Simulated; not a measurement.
# Ga2AgPd2, a composed functional: a self-consistent calculation at fixed positions

Program: an electronic-structure code (development build), plane waves with its own PAW datasets. The cell is a crystal's, with a point defect. It was generated, and needn't be a real material.

## Input

Lengths are in Å, energies in eV and positions fractional. Keys for the starting density, mixing and convergence are left out.

```yaml
crystal:
  lattice:
    - [5.205182, 0.034732, -0.053444]
    - [-2.572512, 4.330235, 0.059605]
    - [-0.041977, 0.029823, 4.063916]
  atoms:
    - { symbol: Ga, position: [0.474901, 0.996571, 0.497894] }
    - { symbol: Ga, position: [0.021895, 0.523798, 0.506513] }
    - { symbol: Ag, position: [0.990316, 0.996766, 0.99426] }
    - { symbol: Pd, position: [0.31923, 0.655214, 0.014327] }
    - { symbol: Pd, position: [0.651488, 0.323048, 0.004161] }
kpoints:
  mp_grid: { grid: [2, 3, 3], shift: [0, 0, 0] }
magnetization:
  spin_polarized: false
scf:
  occupations: { method: fermi_dirac }
hamiltonian:
  pseudopotentials: { kind: paw }
  xc:
    exchange: pbe
    correlation: pbe
    exx: [{ coeff: 0.16, omega: 0.61 }, { coeff: 0.12 }]
basis:
  ecutwfc: 420
```

## Result

The hybrid ran on the mesh above. Its free energy and density were then corrected to a 4×4×5 mesh, by adding the change that a PBE run showed between the two meshes.

- Free energy: -29108.3555 eV per cell, -5821.6711 eV per atom (its zero depends on the PAW datasets)
- Valence electrons: 81
- k-points at the start of the run: 10
- Spin: not polarised

Electrons near each atom are the smooth valence density's integral over a sphere (radii in Å: Ga 1.40, Ag 1.40, Pd 1.40). The spheres may overlap, only waves up to 11 Å⁻¹ are summed, and the values aren't ionic charges.

| Atom | Electrons |
|---|---|
| Ga 1 | 12.26 |
| Ga 2 | 12.24 |
| Ag 3 | 17.98 |
| Pd 4 | 17.47 |
| Pd 5 | 17.40 |

Long-wave Fourier components of the smooth valence density, as its integral over the cell times exp(-iG·r), in electrons:

| h k l | d, Å | Re | Im |
|---|---|---|---|
| 1 0 0 | 4.493 | 0.88 | -3.58 |
| 1 -1 0 | 4.438 | -20.2 | -1.30 |
| 0 1 0 | 4.347 | 0.96 | 1.13 |
| 0 0 1 | 4.063 | 22.4 | -0.81 |
| 1 -1 -1 | 3.035 | 18.6 | 0.64 |
| 1 0 -1 | 3.029 | 1.74 | 0.84 |
| 1 0 1 | 2.998 | 0.34 | 3.96 |
| 0 1 1 | 2.991 | 1.49 | -1.45 |
| 1 -1 1 | 2.960 | 19.5 | 2.41 |
| 0 1 -1 | 2.946 | 0.45 | -2.80 |
| 2 -1 0 | 2.602 | 31.3 | 7.02 |
| 1 1 0 | 2.547 | 15.0 | 4.99 |
| 1 -2 0 | 2.517 | 30.7 | -0.26 |
| 2 0 0 | 2.246 | 15.5 | -0.12 |

This state isn't known to be the ground state.
